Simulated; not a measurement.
# Tb4Pd4Si4, r2SCAN: a self-consistent calculation at fixed positions

Program: an electronic-structure code (development build), plane waves with its own PAW datasets. The cell is a known structure type with other elements put in, at an estimated volume. It was generated, and needn't be a real material.

## Input

Lengths are in Å, energies in eV and positions fractional. Keys for the starting density, mixing and convergence are left out.

```yaml
crystal:
  lattice:
    - [6.877457, 0.0, 0.0]
    - [0.0, 4.188453, 0.0]
    - [0.0, 0.0, 7.258939]
  atoms:
    - { symbol: Tb, position: [0.998, 0.25, 0.671] }
    - { symbol: Tb, position: [0.502, 0.75, 0.171] }
    - { symbol: Tb, position: [0.498, 0.25, 0.829] }
    - { symbol: Tb, position: [0.002, 0.75, 0.329] }
    - { symbol: Pd, position: [0.205, 0.25, 0.143] }
    - { symbol: Pd, position: [0.295, 0.75, 0.643] }
    - { symbol: Pd, position: [0.705, 0.25, 0.357] }
    - { symbol: Pd, position: [0.795, 0.75, 0.857] }
    - { symbol: Si, position: [0.305, 0.25, 0.413] }
    - { symbol: Si, position: [0.195, 0.75, 0.913] }
    - { symbol: Si, position: [0.805, 0.25, 0.087] }
    - { symbol: Si, position: [0.695, 0.75, 0.587] }
kpoints:
  mp_grid: { grid: [3, 4, 3], shift: [0.5, 0.5, 0.5] }
magnetization:
  spin_polarized: false
scf:
  occupations: { method: fermi_dirac }
  lower_state_search: standard
hamiltonian:
  pseudopotentials: { kind: paw }
  xc: r2scan
basis:
  ecutwfc: 500
```

## Result

- Free energy: -70310.9647 eV per cell, -5859.2471 eV per atom (its zero depends on the PAW datasets)
- Energy extrapolated to zero smearing: -70310.7340 eV per cell
- Valence electrons: 164
- k-points at the start of the run: 18 (the crystal's symmetry wasn't imposed)
- Spin: not polarised

Electrons near each atom are the smooth valence density's integral over a sphere (radii in Å: Tb 1.40, Pd 1.40, Si 1.40). The spheres may overlap, only waves up to 11 Å⁻¹ are summed, and the values aren't ionic charges.

| Atom | Electrons |
|---|---|
| Tb 1 | 17.00 |
| Tb 2 | 17.00 |
| Tb 3 | 17.00 |
| Tb 4 | 17.00 |
| Pd 5 | 17.78 |
| Pd 6 | 17.78 |
| Pd 7 | 17.78 |
| Pd 8 | 17.78 |
| Si 9 | 3.93 |
| Si 10 | 3.93 |
| Si 11 | 3.93 |
| Si 12 | 3.93 |

Long-wave Fourier components of the smooth valence density, as its integral over the cell times exp(-iG·r), in electrons:

| h k l | d, Å | Re | Im |
|---|---|---|---|
| 1 0 1 | 4.992 | -15.8 | 0.00 |
| 1 0 -1 | 4.992 | -15.8 | 0.00 |
| 0 0 2 | 3.630 | -37.9 | 0.00 |
| 0 1 1 | 3.628 | 1.26 | 0.00 |
| 0 1 -1 | 3.628 | -1.26 | 0.00 |
| 2 0 0 | 3.439 | 2.59 | 0.00 |
| 1 0 2 | 3.210 | -41.1 | 0.00 |
| 1 0 -2 | 3.210 | 41.1 | 0.00 |
| 1 1 1 | 3.209 | -25.3 | 0.00 |
| 1 1 -1 | 3.209 | -25.3 | 0.00 |
| 1 -1 1 | 3.209 | 25.3 | 0.00 |
| 1 -1 -1 | 3.209 | 25.3 | 0.00 |
| 2 0 1 | 3.108 | -19.6 | 0.00 |
| 2 0 -1 | 3.108 | 19.6 | 0.00 |

This state isn't known to be the ground state.
